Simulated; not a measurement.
# Ge12O24, r2SCAN +U: a self-consistent calculation at fixed positions

Program: an electronic-structure code (development build), plane waves with its own PAW datasets. The cell is a crystal's, with a point defect. It was generated, and needn't be a real material.

## Input

Lengths are in Å, energies in eV and positions fractional. Keys for the starting density, mixing and convergence are left out.

```yaml
crystal:
  lattice:
    - [4.44406382, 4.44406382, 0.0]
    - [-4.44406382, 4.44406382, 0.0]
    - [0.0, 0.0, 8.79924636]
  atoms:
    - { symbol: Ge, position: [0.0, 0.01304958, 0.011096581] }
    - { symbol: Ge, position: [0.0, 0.0, 0.333333333] }
    - { symbol: Ge, position: [0.0, 0.01304958, 0.655570085] }
    - { symbol: Ge, position: [0.5, 0.5, 0.0] }
    - { symbol: Ge, position: [0.5, 0.5, 0.333333333] }
    - { symbol: Ge, position: [0.5, 0.5, 0.666666667] }
    - { symbol: Ge, position: [0.5, 0.0, 0.166666667] }
    - { symbol: Ge, position: [0.5, 0.0, 0.5] }
    - { symbol: Ge, position: [0.5, 0.0, 0.833333333] }
    - { symbol: Ge, position: [0.0, 0.5, 0.166666667] }
    - { symbol: Ge, position: [0.0, 0.5, 0.5] }
    - { symbol: Ge, position: [0.0, 0.479710618, 0.833333333] }
    - { symbol: O, position: [0.304, 0.0, 0.0] }
    - { symbol: O, position: [0.304, 0.0, 0.333333333] }
    - { symbol: O, position: [0.304, 0.0, 0.666666667] }
    - { symbol: O, position: [0.804, 0.5, 0.0] }
    - { symbol: O, position: [0.804, 0.5, 0.333333333] }
    - { symbol: O, position: [0.804, 0.5, 0.666666667] }
    - { symbol: O, position: [0.696, 0.0, 0.0] }
    - { symbol: O, position: [0.696, 0.0, 0.333333333] }
    - { symbol: O, position: [0.696, 0.0, 0.666666667] }
    - { symbol: O, position: [0.196, 0.5, 0.0] }
    - { symbol: O, position: [0.196, 0.5, 0.333333333] }
    - { symbol: O, position: [0.196, 0.5, 0.666666667] }
    - { symbol: O, position: [0.5, 0.696, 0.166666667] }
    - { symbol: O, position: [0.5, 0.696, 0.5] }
    - { symbol: O, position: [0.5, 0.696, 0.833333333] }
    - { symbol: O, position: [0.0, 0.196, 0.166666667] }
    - { symbol: O, position: [0.0, 0.196, 0.5] }
    - { symbol: O, position: [0.0, 0.196, 0.833333333] }
    - { symbol: O, position: [0.5, 0.304, 0.166666667] }
    - { symbol: O, position: [0.5, 0.304, 0.5] }
    - { symbol: O, position: [0.5, 0.304, 0.833333333] }
    - { symbol: O, position: [0.0, 0.804, 0.166666667] }
    - { symbol: O, position: [0.0, 0.804, 0.5] }
    - { symbol: O, position: [0.0, 0.804, 0.833333333], spin: 1.0 }
kpoints:
  mp_grid: { grid: [3, 3, 2], shift: [0.0, 0.0, 0.5] }
magnetization:
  spin_polarized: true
scf:
  occupations: { method: gaussian, width: 0.0333 }
hamiltonian:
  pseudopotentials: { kind: paw }
  xc: r2scan
  hubbard:
    projectors: all-electron-ortho-atomic
    sites: [{ species: O, l: p, u_eff: 8.77 }]
basis:
  ecutwfc: 500
total_charge: 1
```

## Result

- Free energy: -65216.0274 eV per cell, -1811.5563 eV per atom (its zero depends on the PAW datasets)
- Energy extrapolated to zero smearing: -65216.0274 eV per cell
- Valence electrons: 311
- k-points at the start of the run: 4
- Spin: collinear

Electrons near each atom are the smooth valence density's integral over a sphere (radii in Å: Ge 1.40, O 0.95). The spheres may overlap, only waves up to 11 Å⁻¹ are summed, and the values aren't ionic charges. The spin moments are the program's own, from other spheres that don't overlap.

| Atom | Electrons | Spin moment, μB |
|---|---|---|
| Ge 1 | 14.07 | 0.00 |
| Ge 2 | 13.96 | 0.00 |
| Ge 3 | 14.07 | 0.00 |
| Ge 4 | 13.96 | 0.00 |
| Ge 5 | 13.95 | 0.00 |
| Ge 6 | 13.96 | 0.00 |
| Ge 7 | 13.95 | 0.00 |
| Ge 8 | 13.95 | 0.00 |
| Ge 9 | 13.96 | 0.00 |
| Ge 10 | 13.95 | 0.00 |
| Ge 11 | 13.95 | 0.00 |
| Ge 12 | 14.07 | 0.00 |
| O 13 | 5.91 | 0.01 |
| O 14 | 5.91 | 0.00 |
| O 15 | 5.91 | 0.01 |
| O 16 | 5.91 | 0.00 |
| O 17 | 5.91 | 0.00 |
| O 18 | 5.91 | 0.00 |
| O 19 | 5.91 | 0.01 |
| O 20 | 5.91 | 0.00 |
| O 21 | 5.91 | 0.01 |
| O 22 | 5.91 | 0.00 |
| O 23 | 5.91 | 0.00 |
| O 24 | 5.91 | 0.00 |
| O 25 | 5.91 | 0.00 |
| O 26 | 5.91 | 0.00 |
| O 27 | 5.91 | 0.00 |
| O 28 | 5.97 | 0.00 |
| O 29 | 5.97 | 0.00 |
| O 30 | 5.95 | 0.00 |
| O 31 | 5.92 | 0.00 |
| O 32 | 5.92 | 0.00 |
| O 33 | 5.91 | 0.00 |
| O 34 | 5.92 | 0.00 |
| O 35 | 5.92 | 0.00 |
| O 36 | 5.55 | 0.86 |

Long-wave Fourier components of the smooth valence density, as its integral over the cell times exp(-iG·r), in electrons:

| h k l | d, Å | Re | Im |
|---|---|---|---|
| 0 0 1 | 8.799 | -0.91 | -1.57 |
| 0 1 0 | 6.285 | -0.12 | -3.71 |
| 1 0 0 | 6.285 | -0.32 | 0.00 |
| 0 1 1 | 5.114 | 1.50 | -2.57 |
| 0 1 -1 | 5.114 | -2.98 | -0.01 |
| 1 0 1 | 5.114 | -0.84 | -1.45 |
| 1 0 -1 | 5.114 | -0.84 | 1.45 |
| 1 1 0 | 4.444 | -0.08 | -3.42 |
| 1 -1 0 | 4.444 | -0.08 | 3.42 |
| 0 0 2 | 4.400 | 1.43 | -2.48 |
| 1 1 1 | 3.967 | 1.38 | -2.36 |
| 1 1 -1 | 3.967 | -2.74 | -0.01 |
| 1 -1 1 | 3.967 | -2.74 | 0.01 |
| 1 -1 -1 | 3.967 | 1.38 | 2.36 |

This state isn't known to be the ground state.
